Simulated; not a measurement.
# Nb6Si2, a composed functional: a self-consistent calculation at fixed positions

Program: an electronic-structure code (development build), plane waves with its own PAW datasets. The cell is a known structure type with other elements put in, at an estimated volume. It was generated, and needn't be a real material.

## Input

Lengths are in Å, energies in eV and positions fractional. Keys for the starting density, mixing and convergence are left out.

```yaml
crystal:
  lattice:
    - [4.91090012, 0.0, 0.0]
    - [0.0, 4.91090012, 0.0]
    - [0.0, 0.0, 4.91090012]
  atoms:
    - { symbol: Nb, position: [0.25, 0.0, 0.5] }
    - { symbol: Nb, position: [0.5, 0.75, 0.0] }
    - { symbol: Nb, position: [0.75, 0.0, 0.5] }
    - { symbol: Nb, position: [0.5, 0.25, 0.0] }
    - { symbol: Nb, position: [0.0, 0.5, 0.75] }
    - { symbol: Nb, position: [0.0, 0.5, 0.25] }
    - { symbol: Si, position: [0.0, 0.0, 0.0] }
    - { symbol: Si, position: [0.5, 0.5, 0.5] }
kpoints:
  mp_grid: { grid: [4, 4, 4], shift: [0.5, 0.5, 0.5] }
magnetization:
  spin_polarized: false
scf:
  occupations: { method: fermi_dirac, width: 0.0737 }
  lower_state_search: "off"
hamiltonian:
  pseudopotentials: { kind: paw }
  xc: { exchange: { rpbe: 0.8, pbe: 0.2 }, correlation: vwn5 }
basis:
  ecutwfc: 420
```

## Result

- Free energy: -28926.7812 eV per cell, -3615.8476 eV per atom (its zero depends on the PAW datasets)
- Energy extrapolated to zero smearing: -28926.7084 eV per cell
- Valence electrons: 86
- k-points at the start of the run: 4
- Spin: not polarised

Electrons near each atom are the smooth valence density's integral over a sphere (radii in Å: Nb 1.40, Si 1.40). The spheres may overlap, only waves up to 11 Å⁻¹ are summed, and the values aren't ionic charges.

| Atom | Electrons |
|---|---|
| Nb 1 | 11.94 |
| Nb 2 | 11.94 |
| Nb 3 | 11.94 |
| Nb 4 | 11.94 |
| Nb 5 | 11.94 |
| Nb 6 | 11.94 |
| Si 7 | 3.89 |
| Si 8 | 3.89 |

Long-wave Fourier components of the smooth valence density, as its integral over the cell times exp(-iG·r), in electrons:

| h k l | d, Å | Re | Im |
|---|---|---|---|
| 0 1 1 | 3.473 | -12.8 | 0.00 |
| 0 1 -1 | 3.473 | -12.8 | 0.00 |
| 1 0 1 | 3.473 | -12.8 | 0.00 |
| 1 0 -1 | 3.473 | -12.8 | 0.00 |
| 1 1 0 | 3.473 | -12.8 | 0.00 |
| 1 -1 0 | 3.473 | -12.8 | 0.00 |
| 0 0 2 | 2.455 | 11.7 | 0.00 |
| 0 2 0 | 2.455 | 11.7 | 0.00 |
| 2 0 0 | 2.455 | 11.7 | 0.00 |
| 0 1 2 | 2.196 | 17.7 | 0.00 |
| 0 1 -2 | 2.196 | 17.7 | 0.00 |
| 0 2 1 | 2.196 | -17.7 | 0.00 |
| 0 2 -1 | 2.196 | -17.7 | 0.00 |
| 1 0 2 | 2.196 | -17.7 | 0.00 |

This state isn't known to be the ground state.
